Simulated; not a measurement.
# K2BiDyO6, a composed functional +U: a self-consistent calculation at fixed positions

Program: an electronic-structure code (development build), plane waves with its own PAW datasets. The cell is a known structure type with other elements put in, at an estimated volume. It was generated, and needn't be a real material.

## Input

Lengths are in Å, energies in eV and positions fractional. Keys for the starting density, mixing and convergence are left out.

```yaml
crystal:
  lattice:
    - [0.0, 4.241201, 4.241201]
    - [4.241201, 0.0, 4.241201]
    - [4.241201, 4.241201, 0.0]
  atoms:
    - { symbol: K, position: [0.25, 0.25, 0.25] }
    - { symbol: K, position: [0.75, 0.75, 0.75] }
    - { symbol: Bi, position: [0.0, 0.0, 0.0] }
    - { symbol: Dy, position: [0.5, 0.5, 0.5] }
    - { symbol: O, position: [0.758, 0.242, 0.242] }
    - { symbol: O, position: [0.242, 0.758, 0.242] }
    - { symbol: O, position: [0.242, 0.758, 0.758] }
    - { symbol: O, position: [0.758, 0.242, 0.758] }
    - { symbol: O, position: [0.242, 0.242, 0.758] }
    - { symbol: O, position: [0.758, 0.758, 0.242] }
kpoints:
  mp_grid: { grid: [4, 4, 4], shift: [0.0, 0.0, 0.0] }
magnetization:
  spin_polarized: false
scf:
  occupations: { method: fermi_dirac }
hamiltonian:
  pseudopotentials: { kind: paw }
  xc: { exchange: { rpw86: 0.22, rpbe: 0.78 }, correlation: lyp }
  hubbard:
    projectors: all-electron-ortho-atomic
    sites: [{ species: Dy, l: f, u_eff: 2.47 }]
basis:
  ecutwfc: 420
```

## Result

- Free energy: -29544.3853 eV per cell, -2954.4385 eV per atom (its zero depends on the PAW datasets)
- Energy extrapolated to zero smearing: -29544.2582 eV per cell
- Valence electrons: 89
- k-points at the start of the run: 36 (the crystal's symmetry wasn't imposed)
- Spin: not polarised

Electrons near each atom are the smooth valence density's integral over a sphere (radii in Å: K 1.40, Bi 1.40, Dy 1.40, O 0.95). The spheres may overlap, only waves up to 11 Å⁻¹ are summed, and the values aren't ionic charges.

| Atom | Electrons |
|---|---|
| K 1 | 7.86 |
| K 2 | 7.86 |
| Bi 3 | 13.33 |
| Dy 4 | 18.05 |
| O 5 | 5.65 |
| O 6 | 5.65 |
| O 7 | 5.65 |
| O 8 | 5.65 |
| O 9 | 5.65 |
| O 10 | 5.65 |

Eigenvalues of the Hubbard occupation matrices (for one spin):

- Dy 4 4f: 0.18 0.18 0.19 0.99 0.99 0.99 0.99

Long-wave Fourier components of the smooth valence density, as its integral over the cell times exp(-iG·r), in electrons:

| h k l | d, Å | Re | Im |
|---|---|---|---|
| 0 0 1 | 4.897 | -3.34 | 0.00 |
| 0 1 0 | 4.897 | -3.34 | 0.00 |
| 1 0 0 | 4.897 | -3.34 | 0.00 |
| 1 1 1 | 4.897 | -3.34 | 0.00 |
| 0 1 1 | 4.241 | 23.1 | 0.00 |
| 1 0 1 | 4.241 | 23.1 | 0.00 |
| 1 1 0 | 4.241 | 23.1 | 0.00 |
| 0 1 -1 | 2.999 | 21.4 | 0.00 |
| 1 0 -1 | 2.999 | 21.3 | 0.00 |
| 1 1 2 | 2.999 | 21.3 | 0.00 |
| 1 2 1 | 2.999 | 21.4 | 0.00 |
| 1 -1 0 | 2.999 | 21.4 | 0.00 |
| 2 1 1 | 2.999 | 21.3 | 0.00 |
| 0 1 2 | 2.558 | -4.93 | 0.00 |

This state isn't known to be the ground state.
